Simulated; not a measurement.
# SiFe2V, r2SCAN: a self-consistent calculation at fixed positions

Program: an electronic-structure code (development build), plane waves with its own PAW datasets. The cell is a known structure type with other elements put in, then strained and with its atoms displaced. It was generated, and needn't be a real material.

## Input

Lengths are in Å, energies in eV and positions fractional. Keys for the starting density, mixing and convergence are left out.

```yaml
crystal:
  lattice:
    - [-0.060309, 2.991193, 2.955267]
    - [2.81041, 0.026321, 2.868637]
    - [2.757177, 2.85133, 0.079554]
  atoms:
    - { symbol: Si, position: [0.502346, 0.517861, 0.491202] }
    - { symbol: Fe, position: [0.261325, 0.259039, 0.230686] }
    - { symbol: Fe, position: [0.748066, 0.747531, 0.751164] }
    - { symbol: V, position: [0.979218, 0.995815, 0.013318] }
kpoints:
  mp_grid: { grid: [5, 6, 6], shift: [0.0, 0.5, 0.0] }
magnetization:
  spin_polarized: false
scf:
  occupations: { method: fermi_dirac, width: 0.1041 }
  lower_state_search: "off"
hamiltonian:
  pseudopotentials: { kind: paw }
  xc: r2scan
basis:
  ecutwfc: 500
```

## Result

- Free energy: -12528.6814 eV per cell, -3132.1704 eV per atom (its zero depends on the PAW datasets)
- Energy extrapolated to zero smearing: -12528.5872 eV per cell
- Valence electrons: 49
- k-points at the start of the run: 90
- Spin: not polarised

Electrons near each atom are the smooth valence density's integral over a sphere (radii in Å: Si 1.40, Fe 1.40, V 1.40). The spheres may overlap, only waves up to 11 Å⁻¹ are summed, and the values aren't ionic charges.

| Atom | Electrons |
|---|---|
| Si 1 | 3.83 |
| Fe 2 | 16.21 |
| Fe 3 | 16.23 |
| V 4 | 12.59 |

Long-wave Fourier components of the smooth valence density, as the integral over the cell of the density times exp(-iG·r), in electrons:

| h k l | d, Å | Re | Im |
|---|---|---|---|
| 1 0 0 | 3.415 | 6.49 | 1.25 |
| 1 1 1 | 3.321 | 7.85 | 0.77 |
| 0 1 0 | 3.284 | 6.64 | 0.41 |
| 0 0 1 | 3.203 | 8.97 | -0.72 |
| 1 0 1 | 2.903 | -13.5 | -0.20 |
| 1 1 0 | 2.869 | -13.4 | 2.28 |
| 0 1 1 | 2.812 | -13.3 | -1.33 |
| 2 1 1 | 2.102 | 23.5 | 0.80 |
| 1 -1 0 | 2.061 | 23.1 | 0.46 |
| 1 0 -1 | 2.009 | 22.2 | -0.25 |
| 1 2 1 | 2.007 | 22.4 | 0.33 |
| 0 1 -1 | 1.984 | 21.9 | -0.67 |
| 1 1 2 | 1.981 | 22.0 | 1.00 |
| 2 0 1 | 1.792 | 5.23 | 0.86 |

This state isn't known to be the ground state. Spin polarisation was switched off, and a magnetic state may lie much lower.
